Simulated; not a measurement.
# Eu2C4, PBEsol with spin-orbit coupling: a self-consistent calculation at fixed positions

Program: an electronic-structure code (development build), plane waves with its own PAW datasets. The cell matches entry 4324731 of the Crystallography Open Database, at 1.020 times its volume per atom.

## Input

Lengths are in Å, energies in eV and positions fractional. Keys for the starting density, mixing and convergence are left out.

```yaml
crystal:
  lattice:
    - [0.0, 4.17712043, 0.0]
    - [2.08856021, -2.08856021, 3.33531085]
    - [-4.17712043, 0.0, 6.67062171]
  atoms:
    - { symbol: Eu, position: [0.0, 0.0, 0.0], spin: 7, spin_axis: [-0.09103, -0.47528, 0.87511] }
    - { symbol: Eu, position: [0.5, 0.0, 0.5], spin: 7, spin_axis: [-0.09103, -0.47528, 0.87511] }
    - { symbol: C, position: [0.206, 0.412, 0.206] }
    - { symbol: C, position: [0.706, 0.412, 0.706] }
    - { symbol: C, position: [0.294, 0.588, 0.294] }
    - { symbol: C, position: [0.794, 0.588, 0.794] }
kpoints:
  mp_grid: { grid: [5, 5, 3], shift: [0.0, 0.0, 0.5] }
magnetization:
  noncollinear: true
  spin_orbit: true
scf:
  occupations: { method: fermi_dirac }
hamiltonian:
  pseudopotentials: { kind: paw_fr }
  xc: pbesol
basis:
  ecutwfc: 420
```

## Result

- Free energy: -18332.3675 eV per cell, -3055.3946 eV per atom (its zero depends on the PAW datasets)
- Energy extrapolated to zero smearing: -18332.2962 eV per cell
- Valence electrons: 50
- k-points at the start of the run: 38
- Spin: spinor wavefunctions
- Total spin moment of the cell: about (0.0, -13.7, 0.0) μB

Electrons near each atom are the smooth valence density's integral over a sphere (radii in Å: Eu 1.40, C 1.06). The spheres may overlap, only waves up to 11 Å⁻¹ are summed, and the values aren't ionic charges. The spin moments are the program's own, under a smooth weight round each atom that overlaps its neighbours', so an atom can show some of a neighbour's spin and they needn't add up to the total.

| Atom | Electrons | Spin moment (x, y, z), μB |
|---|---|---|
| Eu 1 | 14.67 | 0.01, -6.32, 0.00 |
| Eu 2 | 14.67 | 0.01, -6.32, 0.00 |
| C 3 | 4.40 | 0.00, 0.00, 0.00 |
| C 4 | 4.40 | 0.00, 0.00, 0.00 |
| C 5 | 4.40 | 0.00, 0.00, 0.00 |
| C 6 | 4.40 | 0.00, 0.00, 0.00 |

Long-wave Fourier components of the smooth valence density, as its integral over the cell times exp(-iG·r), in electrons:

| h k l | d, Å | Re | Im |
|---|---|---|---|
| 1 0 1 | 3.540 | 12.6 | 0.00 |
| 0 0 2 | 3.540 | 12.6 | 0.00 |
| 1 -1 -1 | 3.540 | 12.6 | 0.00 |
| 0 1 0 | 3.540 | 12.6 | 0.00 |
| 0 1 2 | 3.335 | 25.4 | 0.00 |
| 1 0 -1 | 2.954 | 28.8 | 0.00 |
| 1 -1 1 | 2.954 | 28.8 | 0.00 |
| 1 -1 -3 | 2.211 | 16.7 | 0.00 |
| 1 0 3 | 2.211 | 16.7 | 0.00 |
| 1 1 1 | 2.211 | 16.7 | 0.00 |
| 1 -2 -1 | 2.211 | 16.7 | 0.00 |
| 2 -1 0 | 2.089 | 18.4 | 0.00 |
| 0 1 -2 | 2.089 | 18.4 | 0.00 |
| 0 1 4 | 1.963 | 11.9 | 0.00 |

This state isn't known to be the ground state.
